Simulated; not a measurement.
# Zr4O8, PBEsol: a self-consistent calculation at fixed positions

Program: an electronic-structure code (development build), plane waves with its own PAW datasets. The cell is a slab in vacuum. It was generated, and needn't be a real material.

## Input

Lengths are in Å, energies in eV and positions fractional. Keys for the starting density, mixing and convergence are left out.

```yaml
crystal:
  lattice:
    - [5.285064, 0.0, 0.0]
    - [-0.266696, -5.25688, 0.0]
    - [0.0, 0.0, 20.98102252]
  atoms:
    - { symbol: Zr, position: [0.192529, 0.036532, 0.40621757] }
    - { symbol: Zr, position: [0.205176, 0.52811, 0.51250685] }
    - { symbol: Zr, position: [0.712691, 0.943643, 0.51029666] }
    - { symbol: Zr, position: [0.687155, 0.456337, 0.40601288] }
    - { symbol: O, position: [0.188315, 0.334124, 0.5927121] }
    - { symbol: O, position: [0.081685, 0.842973, 0.55498413] }
    - { symbol: O, position: [0.564211, 0.626277, 0.5558818] }
    - { symbol: O, position: [0.68224, 0.132081, 0.59398713] }
    - { symbol: O, position: [0.455242, 0.745384, 0.44429946] }
    - { symbol: O, position: [0.956856, 0.245876, 0.4719593] }
    - { symbol: O, position: [0.447394, 0.233895, 0.47199914] }
    - { symbol: O, position: [0.956243, 0.734265, 0.44629636] }
kpoints:
  mp_grid: { grid: [4, 4, 1], shift: [0.5, 0.0, 0.0] }
magnetization:
  spin_polarized: false
scf:
  occupations: { method: fermi_dirac }
hamiltonian:
  pseudopotentials: { kind: paw }
  xc: pbesol
basis:
  ecutwfc: 420
efield:
  axis: 3
  dipole_correction: true
  amplitude: -0.193
```

## Result

- Free energy: -21002.2142 eV per cell, -1750.1845 eV per atom (its zero depends on the PAW datasets)
- Energy extrapolated to zero smearing: -21001.9884 eV per cell
- Valence electrons: 96
- k-points at the start of the run: 8
- Spin: not polarised

Electrons near each atom are the smooth valence density's integral over a sphere (radii in Å: Zr 1.40, O 0.95). The spheres may overlap, only waves up to 11 Å⁻¹ are summed, and the values aren't ionic charges.

| Atom | Electrons |
|---|---|
| Zr 1 | 9.97 |
| Zr 2 | 10.62 |
| Zr 3 | 10.44 |
| Zr 4 | 9.96 |
| O 5 | 5.33 |
| O 6 | 5.52 |
| O 7 | 5.53 |
| O 8 | 5.30 |
| O 9 | 5.73 |
| O 10 | 5.73 |
| O 11 | 5.70 |
| O 12 | 5.74 |

Long-wave Fourier components of the smooth valence density, as its integral over the cell times exp(-iG·r), in electrons:

| h k l | d, Å | Re | Im |
|---|---|---|---|
| 0 0 1 | 20.981 | -87.1 | -6.57 |
| 0 0 2 | 10.491 | 64.0 | 10.2 |
| 0 0 3 | 6.994 | -35.1 | -9.89 |
| 1 0 0 | 5.278 | -0.25 | -1.01 |
| 0 1 0 | 5.257 | -0.22 | -0.13 |
| 0 0 4 | 5.245 | 9.35 | 7.05 |
| 1 0 1 | 5.119 | 0.26 | 0.99 |
| 1 0 -1 | 5.119 | -0.05 | 0.91 |
| 0 1 1 | 5.099 | 1.06 | -1.04 |
| 0 1 -1 | 5.099 | -0.44 | -1.34 |
| 1 0 2 | 4.715 | -0.07 | -0.83 |
| 1 0 -2 | 4.715 | 0.58 | -0.71 |
| 0 1 2 | 4.700 | -1.46 | 4.13 |
| 0 1 -2 | 4.700 | 0.45 | 4.42 |

This state isn't known to be the ground state.
